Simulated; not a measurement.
# ReO6MgSr2, PBE: a self-consistent calculation at fixed positions

Program: an electronic-structure code (development build), plane waves with its own PAW datasets. The cell is strained, with displaced atoms. It was generated, and needn't be a real material.

## Input

Lengths are in Å, energies in eV and positions fractional. Keys for the starting density, mixing and convergence are left out.

```yaml
crystal:
  lattice:
    - [-0.009723, 5.59116, -0.011754]
    - [5.507765, -0.009723, -0.023085]
    - [2.765438, 2.799078, -3.968618]
  atoms:
    - { symbol: Re, position: [0.002884, 0.001207, 0.996329] }
    - { symbol: O, position: [0.248377, 0.248668, 0.999802] }
    - { symbol: O, position: [0.245235, 0.746381, 0.006677] }
    - { symbol: O, position: [0.756736, 0.755947, 0.997503] }
    - { symbol: O, position: [0.751001, 0.240739, 0.000987] }
    - { symbol: Mg, position: [0.499984, 0.503309, 0.995451] }
    - { symbol: O, position: [0.247461, 0.241307, 0.50588] }
    - { symbol: O, position: [0.750755, 0.752158, 0.488796] }
    - { symbol: Sr, position: [0.740375, 0.243129, 0.511173] }
    - { symbol: Sr, position: [0.24841, 0.755339, 0.501347] }
kpoints:
  mp_grid: { grid: [4, 4, 5], shift: [0.5, 0.0, 0.0] }
magnetization:
  spin_polarized: false
scf:
  occupations: { method: fermi_dirac }
  lower_state_search: "off"
hamiltonian:
  pseudopotentials: { kind: paw }
  xc: pbe
basis:
  ecutwfc: 420
```

## Result

- Free energy: -23294.6276 eV per cell, -2329.4628 eV per atom (its zero depends on the PAW datasets)
- Energy extrapolated to zero smearing: -23294.5568 eV per cell
- Valence electrons: 81
- k-points at the start of the run: 40
- Spin: not polarised

Electrons near each atom are the smooth valence density's integral over a sphere (radii in Å: Re 1.40, O 0.95, Mg 1.40, Sr 1.40). The spheres may overlap, only waves up to 11 Å⁻¹ are summed, and the values aren't ionic charges.

| Atom | Electrons |
|---|---|
| Re 1 | 14.56 |
| O 2 | 5.74 |
| O 3 | 5.74 |
| O 4 | 5.75 |
| O 5 | 5.74 |
| Mg 6 | 10.22 |
| O 7 | 5.74 |
| O 8 | 5.74 |
| Sr 9 | 8.04 |
| Sr 10 | 8.04 |

Long-wave Fourier components of the smooth valence density, as its integral over the cell times exp(-iG·r), in electrons:

| h k l | d, Å | Re | Im |
|---|---|---|---|
| 1 0 1 | 4.573 | 3.30 | -0.19 |
| 1 0 0 | 4.555 | 2.93 | -0.22 |
| 0 1 1 | 4.536 | 3.33 | 0.12 |
| 0 1 0 | 4.501 | 3.95 | 0.11 |
| 0 0 1 | 3.951 | 16.2 | 0.61 |
| 1 -1 0 | 3.931 | 16.1 | -0.19 |
| 1 1 1 | 3.917 | 16.1 | 0.99 |
| 2 0 1 | 2.796 | 14.2 | 0.82 |
| 1 1 2 | 2.794 | 14.2 | -0.28 |
| 1 -1 -1 | 2.791 | 14.1 | 0.52 |
| 1 -1 1 | 2.782 | 14.1 | 0.86 |
| 1 1 0 | 2.769 | 14.0 | 0.49 |
| 0 2 1 | 2.754 | 13.9 | -0.10 |
| 1 0 2 | 2.387 | -0.85 | -0.22 |

This state isn't known to be the ground state.
